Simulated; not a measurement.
# Cs2YCl6Na, a composed functional: a self-consistent calculation at fixed positions

Program: an electronic-structure code (development build), plane waves with its own PAW datasets. The cell is strained, with displaced atoms. It was generated, and needn't be a real material.

## Input

Lengths are in Å, energies in eV and positions fractional. Keys for the starting density, mixing and convergence are left out.

```yaml
crystal:
  lattice:
    - [0.002885, 5.524677, 5.522892]
    - [5.523268, 0.002503, 5.523274]
    - [5.525632, 5.527422, 0.00014]
  atoms:
    - { symbol: Cs, position: [0.258219, 0.285387, 0.252037] }
    - { symbol: Cs, position: [0.745044, 0.755453, 0.741866] }
    - { symbol: "Y", position: [0.017464, 0.999412, 0.954506] }
    - { symbol: Cl, position: [0.768543, 0.3073, 0.174214] }
    - { symbol: Cl, position: [0.26721, 0.758713, 0.205736] }
    - { symbol: Cl, position: [0.230008, 0.801883, 0.75042] }
    - { symbol: Cl, position: [0.722854, 0.257573, 0.775667] }
    - { symbol: Cl, position: [0.30535, 0.229483, 0.723211] }
    - { symbol: Cl, position: [0.756318, 0.727794, 0.251233] }
    - { symbol: Na, position: [0.505309, 0.481062, 0.501336] }
kpoints:
  mp_grid: { grid: [3, 3, 3], shift: [0.0, 0.0, 0.0] }
magnetization:
  spin_polarized: false
scf:
  occupations: { method: gaussian, width: 0.0158 }
  lower_state_search: "off"
hamiltonian:
  pseudopotentials: { kind: paw }
  xc: { exchange: { slater: 0.14, pbe: 0.86 }, correlation: pbe }
basis:
  ecutwfc: 420
```

## Result

- Free energy: -23039.2770 eV per cell, -2303.9277 eV per atom (its zero depends on the PAW datasets)
- Energy extrapolated to zero smearing: -23039.2770 eV per cell
- Valence electrons: 80
- k-points at the start of the run: 14
- Spin: not polarised

Electrons near each atom are the smooth valence density's integral over a sphere (radii in Å: Cs 1.40, Y 1.40, Cl 1.28, Na 1.40). The spheres may overlap, only waves up to 11 Å⁻¹ are summed, and the values aren't ionic charges.

| Atom | Electrons |
|---|---|
| Cs 1 | 6.67 |
| Cs 2 | 6.67 |
| Y 3 | 8.91 |
| Cl 4 | 6.20 |
| Cl 5 | 6.20 |
| Cl 6 | 6.37 |
| Cl 7 | 6.22 |
| Cl 8 | 6.22 |
| Cl 9 | 6.18 |
| Na 10 | 8.29 |

Long-wave Fourier components of the smooth valence density, as its integral over the cell times exp(-iG·r), in electrons:

| h k l | d, Å | Re | Im |
|---|---|---|---|
| 1 1 1 | 6.380 | 4.08 | 0.39 |
| 0 0 1 | 6.380 | 4.36 | 3.08 |
| 0 1 0 | 6.376 | -0.79 | -0.80 |
| 1 0 0 | 6.376 | -2.03 | -0.22 |
| 1 0 1 | 5.525 | 14.9 | 1.40 |
| 1 1 0 | 5.523 | 14.7 | -1.90 |
| 0 1 1 | 5.523 | 15.0 | 8.39 |
| 1 1 2 | 3.908 | 13.6 | 1.50 |
| 0 1 -1 | 3.906 | 11.5 | -6.81 |
| 2 1 1 | 3.906 | 13.4 | -0.34 |
| 1 2 1 | 3.905 | 13.7 | 3.06 |
| 1 0 -1 | 3.905 | 13.8 | 1.26 |
| 1 -1 0 | 3.904 | 13.3 | -7.90 |
| 1 0 2 | 3.332 | -1.00 | 3.97 |

This state isn't known to be the ground state.
